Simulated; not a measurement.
# Sc2V2As8, r2SCAN: a self-consistent calculation at fixed positions

Program: an electronic-structure code (development build), plane waves with its own PAW datasets. The cell is a known structure type with other elements put in, at an estimated volume. It was generated, and needn't be a real material.

## Input

Lengths are in Å, energies in eV and positions fractional. Keys for the starting density, mixing and convergence are left out.

```yaml
crystal:
  lattice:
    - [-4.146578, 4.146578, 3.742929]
    - [4.146578, -4.146578, 3.742929]
    - [4.146578, 4.146578, -3.742929]
  atoms:
    - { symbol: Sc, position: [0.0, 0.0, 0.0] }
    - { symbol: Sc, position: [0.75, 0.25, 0.5] }
    - { symbol: V, position: [0.5, 0.5, 0.0] }
    - { symbol: V, position: [0.25, 0.75, 0.5] }
    - { symbol: As, position: [0.517, 0.32, 0.197] }
    - { symbol: As, position: [0.07, 0.373, 0.303] }
    - { symbol: As, position: [0.123, 0.32, 0.803] }
    - { symbol: As, position: [0.07, 0.767, 0.697] }
    - { symbol: As, position: [0.233, 0.93, 0.303] }
    - { symbol: As, position: [0.68, 0.483, 0.803] }
    - { symbol: As, position: [0.627, 0.93, 0.697] }
    - { symbol: As, position: [0.68, 0.877, 0.197] }
kpoints:
  mp_grid: { grid: [3, 3, 3], shift: [0.0, 0.0, 0.0] }
magnetization:
  spin_polarized: false
scf:
  occupations: { method: fermi_dirac }
  lower_state_search: "off"
hamiltonian:
  pseudopotentials: { kind: paw }
  xc: r2scan
basis:
  ecutwfc: 500
```

## Result

- Free energy: -49029.1672 eV per cell, -4085.7639 eV per atom (its zero depends on the PAW datasets)
- Energy extrapolated to zero smearing: -49029.0293 eV per cell
- Valence electrons: 168
- k-points at the start of the run: 6
- Spin: not polarised

Electrons near each atom are the smooth valence density's integral over a sphere (radii in Å: Sc 1.40, V 1.40, As 1.40). The spheres may overlap, only waves up to 11 Å⁻¹ are summed, and the values aren't ionic charges.

| Atom | Electrons |
|---|---|
| Sc 1 | 9.80 |
| Sc 2 | 9.80 |
| V 3 | 13.45 |
| V 4 | 13.45 |
| As 5 | 14.26 |
| As 6 | 14.26 |
| As 7 | 14.26 |
| As 8 | 14.26 |
| As 9 | 14.26 |
| As 10 | 14.26 |
| As 11 | 14.26 |
| As 12 | 14.26 |

Long-wave Fourier components of the smooth valence density, as its integral over the cell times exp(-iG·r), in electrons:

| h k l | d, Å | Re | Im |
|---|---|---|---|
| 0 1 0 | 5.557 | -1.11 | 1.11 |
| 0 1 -1 | 5.557 | -1.11 | -1.11 |
| 1 0 0 | 5.557 | -1.11 | -1.11 |
| 1 0 -1 | 5.557 | -1.11 | 1.11 |
| 1 -1 -1 | 4.147 | 46.2 | 0.00 |
| 1 -1 1 | 4.147 | 46.2 | 0.00 |
| 0 1 1 | 3.323 | -19.5 | -19.5 |
| 1 -2 0 | 3.323 | -19.5 | 19.5 |
| 2 -1 -1 | 3.323 | -19.5 | -19.5 |
| 0 1 -2 | 3.323 | -19.5 | 19.5 |
| 1 0 1 | 3.323 | -19.5 | 19.5 |
| 1 0 -2 | 3.323 | -19.5 | -19.5 |
| 1 -2 1 | 3.323 | -19.5 | -19.5 |
| 2 -1 0 | 3.323 | -19.5 | 19.5 |

This state isn't known to be the ground state.
